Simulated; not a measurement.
# Br4Se4, r2SCAN: a self-consistent calculation at fixed positions

Program: an electronic-structure code (development build), plane waves with its own PAW datasets. The cell is a slab in vacuum. It was generated, and needn't be a real material.

## Input

Lengths are in Å, energies in eV and positions fractional. Keys for the starting density, mixing and convergence are left out.

```yaml
crystal:
  lattice:
    - [4.334514, 0.0, 0.0]
    - [0.146531, 14.277007, 0.0]
    - [0.0, 0.0, 20.90565378]
  atoms:
    - { symbol: Br, position: [0.960688, 0.838446, 0.48580256] }
    - { symbol: Br, position: [0.769781, 0.165226, 0.51058373] }
    - { symbol: Br, position: [0.35515, 0.659315, 0.58604582] }
    - { symbol: Br, position: [0.429158, 0.335146, 0.40658858] }
    - { symbol: Se, position: [0.256504, 0.954272, 0.53980766] }
    - { symbol: Se, position: [0.960103, 0.04557, 0.59341142] }
    - { symbol: Se, position: [0.875809, 0.549708, 0.42758002] }
    - { symbol: Se, position: [0.558718, 0.440893, 0.48652438] }
kpoints:
  mp_grid: { grid: [4, 2, 1], shift: [0.5, 0.0, 0.0] }
magnetization:
  spin_polarized: false
scf:
  occupations: { method: fermi_dirac, width: 0.0295 }
  lower_state_search: "off"
hamiltonian:
  pseudopotentials: { kind: paw }
  xc: r2scan
efield:
  axis: 3
  dipole_correction: true
basis:
  ecutwfc: 500
```

## Result

- Free energy: -33081.6737 eV per cell, -4135.2092 eV per atom (its zero depends on the PAW datasets)
- Energy extrapolated to zero smearing: -33081.6516 eV per cell
- Valence electrons: 92
- k-points at the start of the run: 4
- Spin: not polarised

Electrons near each atom are the smooth valence density's integral over a sphere (radii in Å: Br 1.40, Se 1.40). The spheres may overlap, only waves up to 11 Å⁻¹ are summed, and the values aren't ionic charges.

| Atom | Electrons |
|---|---|
| Br 1 | 6.01 |
| Br 2 | 5.97 |
| Br 3 | 5.83 |
| Br 4 | 6.03 |
| Se 5 | 15.06 |
| Se 6 | 15.02 |
| Se 7 | 14.69 |
| Se 8 | 14.76 |

Long-wave Fourier components of the smooth valence density, as its integral over the cell times exp(-iG·r), in electrons:

| h k l | d, Å | Re | Im |
|---|---|---|---|
| 0 0 1 | 20.906 | -83.8 | 4.00 |
| 0 1 0 | 14.277 | 0.38 | -0.93 |
| 0 1 1 | 11.790 | -2.36 | 20.1 |
| 0 1 -1 | 11.790 | 2.18 | -18.7 |
| 0 0 2 | 10.453 | 62.4 | -6.34 |
| 0 1 2 | 8.434 | 2.77 | -33.7 |
| 0 1 -2 | 8.434 | -4.17 | 33.4 |
| 0 2 0 | 7.138 | 36.4 | 1.04 |
| 0 0 3 | 6.969 | -35.2 | 6.13 |
| 0 2 1 | 6.755 | -27.3 | 1.04 |
| 0 2 -1 | 6.755 | -39.3 | -6.66 |
| 0 1 3 | 6.262 | -1.53 | 39.0 |
| 0 1 -3 | 6.262 | 4.92 | -39.2 |
| 0 2 2 | 5.895 | 16.0 | 1.37 |

This state isn't known to be the ground state.
